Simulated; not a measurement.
# Sn2N4S4C4, r2SCAN: a self-consistent calculation at fixed positions

Program: an electronic-structure code (development build), plane waves with its own PAW datasets. The cell matches entry 4031450 of the Crystallography Open Database, at 1.002 times its volume per atom.

## Input

Lengths are in Å, energies in eV and positions fractional. Keys for the starting density, mixing and convergence are left out.

```yaml
crystal:
  lattice:
    - [5.668817, 0.0, 0.0]
    - [-0.286213, 4.919002, 0.0]
    - [1.888812, 1.337921, 9.984103]
  atoms:
    - { symbol: Sn, position: [0.1862, 0.1712, 0.2562] }
    - { symbol: Sn, position: [0.8138, 0.8288, 0.7438] }
    - { symbol: "N", position: [0.775, 0.083, 0.907] }
    - { symbol: "N", position: [0.225, 0.917, 0.093] }
    - { symbol: "N", position: [0.413, 0.863, 0.348] }
    - { symbol: "N", position: [0.587, 0.137, 0.652] }
    - { symbol: S, position: [0.8602, 0.7348, 0.4042] }
    - { symbol: S, position: [0.1398, 0.2652, 0.5958] }
    - { symbol: C, position: [0.597, 0.814, 0.371] }
    - { symbol: C, position: [0.403, 0.186, 0.629] }
    - { symbol: C, position: [0.747, 0.203, 0.999] }
    - { symbol: C, position: [0.253, 0.797, 0.001] }
    - { symbol: S, position: [0.7159, 0.3773, 0.1245] }
    - { symbol: S, position: [0.2841, 0.6227, 0.8755] }
kpoints:
  mp_grid: { grid: [3, 4, 2], shift: [0.5, 0.5, 0.0] }
magnetization:
  spin_polarized: false
scf:
  occupations: { method: gaussian, width: 0.0258 }
  lower_state_search: "off"
hamiltonian:
  pseudopotentials: { kind: paw }
  xc: r2scan
basis:
  ecutwfc: 500
```

## Result

- Free energy: -18244.4677 eV per cell, -1303.1763 eV per atom (its zero depends on the PAW datasets)
- Energy extrapolated to zero smearing: -18244.4677 eV per cell
- Valence electrons: 88
- k-points at the start of the run: 12
- Spin: not polarised

Electrons near each atom are the smooth valence density's integral over a sphere (radii in Å: Sn 1.40, N 1.02, S 1.32, C 1.06). The spheres may overlap, only waves up to 11 Å⁻¹ are summed, and the values aren't ionic charges.

| Atom | Electrons |
|---|---|
| Sn 1 | 12.02 |
| Sn 2 | 12.02 |
| N 3 | 5.41 |
| N 4 | 5.41 |
| N 5 | 5.43 |
| N 6 | 5.43 |
| S 7 | 5.63 |
| S 8 | 5.63 |
| C 9 | 4.93 |
| C 10 | 4.93 |
| C 11 | 4.89 |
| C 12 | 4.89 |
| S 13 | 5.66 |
| S 14 | 5.66 |

Long-wave Fourier components of the smooth valence density, as its integral over the cell times exp(-iG·r), in electrons:

| h k l | d, Å | Re | Im |
|---|---|---|---|
| 0 0 1 | 9.984 | 2.56 | 0.00 |
| 1 0 0 | 5.553 | 1.23 | 0.00 |
| 1 0 1 | 5.307 | -13.9 | 0.00 |
| 0 0 2 | 4.992 | -12.1 | 0.00 |
| 0 1 0 | 4.875 | 20.6 | 0.00 |
| 0 1 1 | 4.630 | -7.36 | 0.00 |
| 1 0 -1 | 4.498 | 18.3 | 0.00 |
| 0 1 -1 | 4.168 | 5.18 | 0.00 |
| 1 0 2 | 4.130 | -6.44 | 0.00 |
| 1 -1 0 | 3.823 | 5.88 | 0.00 |
| 0 1 2 | 3.745 | -23.6 | 0.00 |
| 1 -1 1 | 3.605 | -17.5 | 0.00 |
| 1 1 1 | 3.576 | -4.57 | 0.00 |
| 1 -1 -1 | 3.536 | -4.32 | 0.00 |

This state isn't known to be the ground state.
